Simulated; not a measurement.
# Ba3P3Na3, r2SCAN0: a self-consistent calculation at fixed positions

Program: an electronic-structure code (development build), plane waves with its own PAW datasets. The cell is strained, with displaced atoms. It was generated, and needn't be a real material.

## Input

Lengths are in Å, energies in eV and positions fractional. Keys for the starting density, mixing and convergence are left out.

```yaml
crystal:
  lattice:
    - [3.818494, 6.951489, -0.189112]
    - [-3.858367, 6.97451, 0.080561]
    - [-0.158815, -0.036909, 4.409617]
  atoms:
    - { symbol: Ba, position: [0.595287, 0.40665, 0.50537] }
    - { symbol: Ba, position: [0.408789, 0.008757, 0.516943] }
    - { symbol: Ba, position: [0.996825, 0.585841, 0.500033] }
    - { symbol: P, position: [0.328746, 0.335586, 0.004567] }
    - { symbol: P, position: [0.663115, 0.665933, 0.993629] }
    - { symbol: Na, position: [0.24185, 0.758146, 0.984802] }
    - { symbol: Na, position: [0.76414, 0.000991, 0.006523] }
    - { symbol: Na, position: [0.000475, 0.233837, 0.98484] }
    - { symbol: P, position: [0.005318, 0.992747, 0.506774] }
kpoints:
  mp_grid: { grid: [2, 2, 2], shift: [0, 0, 0] }
magnetization:
  spin_polarized: false
scf:
  occupations: { method: fermi_dirac }
hamiltonian:
  pseudopotentials: { kind: paw }
  xc: r2scan0
basis:
  ecutwfc: 500
```

## Result

The hybrid ran on the mesh above. Its free energy and density were then corrected to a 3×3×4 mesh, by adding the change that an r2SCAN run showed between the two meshes.

- Free energy: -24644.2747 eV per cell, -2738.2527 eV per atom (its zero depends on the PAW datasets)
- Valence electrons: 72
- k-points at the start of the run: 8
- Spin: not polarised

Electrons near each atom are the smooth valence density's integral over a sphere (radii in Å: Ba 1.40, P 1.39, Na 1.40). The spheres may overlap, only waves up to 11 Å⁻¹ are summed, and the values aren't ionic charges.

| Atom | Electrons |
|---|---|
| Ba 1 | 7.39 |
| Ba 2 | 7.40 |
| Ba 3 | 7.40 |
| P 4 | 4.49 |
| P 5 | 4.49 |
| Na 6 | 8.39 |
| Na 7 | 8.36 |
| Na 8 | 8.36 |
| P 9 | 4.46 |

Long-wave Fourier components of the smooth valence density, as the integral over the cell of the density times exp(-iG·r), in electrons:

| h k l | d, Å | Re | Im |
|---|---|---|---|
| 1 1 0 | 6.962 | 4.12 | -0.12 |
| 0 1 0 | 6.732 | 4.03 | -0.51 |
| 1 0 0 | 6.694 | 4.23 | 0.00 |
| 0 0 1 | 4.401 | 8.88 | 2.12 |
| 1 2 0 | 3.982 | -3.14 | 3.84 |
| 2 1 0 | 3.958 | -3.18 | -3.10 |
| 1 -1 0 | 3.831 | -3.36 | 3.57 |
| 1 0 -1 | 3.802 | 4.66 | -0.43 |
| 0 1 1 | 3.779 | 5.83 | 0.61 |
| 1 1 -1 | 3.748 | 5.04 | -0.59 |
| 1 1 1 | 3.693 | 7.87 | 0.55 |
| 0 1 -1 | 3.595 | 6.14 | 0.05 |
| 1 0 1 | 3.564 | 6.88 | 0.05 |
| 2 2 0 | 3.481 | 1.98 | -0.22 |

This state isn't known to be the ground state.
